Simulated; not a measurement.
# NiSnF6, PBE with spin-orbit coupling: a self-consistent calculation at fixed positions

Program: an electronic-structure code (development build), plane waves with its own PAW datasets. The cell is strained, with displaced atoms. It was generated, and needn't be a real material.

## Input

Lengths are in Å, energies in eV and positions fractional. Keys for the starting density, mixing and convergence are left out.

```yaml
crystal:
  lattice:
    - [2.603834, 4.539245, 0.055605]
    - [-2.692861, 4.590645, 0.060302]
    - [-2.667368, 1.606933, 4.667073]
  atoms:
    - { symbol: Ni, position: [0.560828, 0.969407, 0.525367] }
    - { symbol: Sn, position: [0.991775, 0.996597, 0.012149] }
    - { symbol: F, position: [0.428903, 0.537378, 0.250821] }
    - { symbol: F, position: [0.018161, 0.17733, 0.250231] }
    - { symbol: F, position: [0.790159, 0.77814, 0.23209] }
    - { symbol: F, position: [0.566382, 0.456181, 0.738347] }
    - { symbol: F, position: [0.972345, 0.818034, 0.75735] }
    - { symbol: F, position: [0.209659, 0.202024, 0.760087] }
kpoints:
  mp_grid: { grid: [4, 5, 4], shift: [0.5, 0.0, 0.0] }
magnetization:
  noncollinear: true
  spin_orbit: true
scf:
  occupations: { method: fermi_dirac }
hamiltonian:
  pseudopotentials: { kind: paw_fr }
  xc: pbe
basis:
  ecutwfc: 420
```

## Result

- Free energy: -16714.1221 eV per cell, -2089.2653 eV per atom (its zero depends on the PAW datasets)
- Energy extrapolated to zero smearing: -16713.9648 eV per cell
- Valence electrons: 74
- k-points at the start of the run: 40
- Spin: spinor wavefunctions, with every site's spin moment under 0.01 μB

Electrons near each atom are the smooth valence density's integral over a sphere (radii in Å: Ni 1.38, Sn 1.40, F 0.96). The spheres may overlap, only waves up to 11 Å⁻¹ are summed, and the values aren't ionic charges.

| Atom | Electrons |
|---|---|
| Ni 1 | 16.62 |
| Sn 2 | 12.54 |
| F 3 | 6.64 |
| F 4 | 6.65 |
| F 5 | 6.69 |
| F 6 | 6.64 |
| F 7 | 6.66 |
| F 8 | 6.65 |

Long-wave Fourier components of the smooth valence density, as the integral over the cell of the density times exp(-iG·r), in electrons:

| h k l | d, Å | Re | Im |
|---|---|---|---|
| 0 0 1 | 4.644 | -3.94 | 1.66 |
| 0 1 1 | 4.404 | -0.30 | 0.32 |
| 1 0 0 | 4.333 | 0.15 | 6.37 |
| 1 1 0 | 4.304 | 0.14 | 3.46 |
| 1 1 1 | 3.863 | 18.1 | -4.80 |
| 0 1 0 | 3.825 | 20.0 | 2.97 |
| 1 0 -1 | 3.785 | 19.6 | -1.75 |
| 0 1 2 | 2.800 | 24.7 | -1.68 |
| 1 0 1 | 2.780 | 23.6 | -6.83 |
| 1 1 -1 | 2.735 | 22.1 | 1.18 |
| 1 2 1 | 2.660 | 5.88 | -3.21 |
| 1 -1 -1 | 2.648 | 4.74 | -4.47 |
| 2 1 0 | 2.616 | 4.13 | -6.66 |
| 1 1 2 | 2.406 | -7.52 | 5.36 |

A later search on this cell and these settings reached a state 126 meV per atom lower, so the state above isn't the ground state.
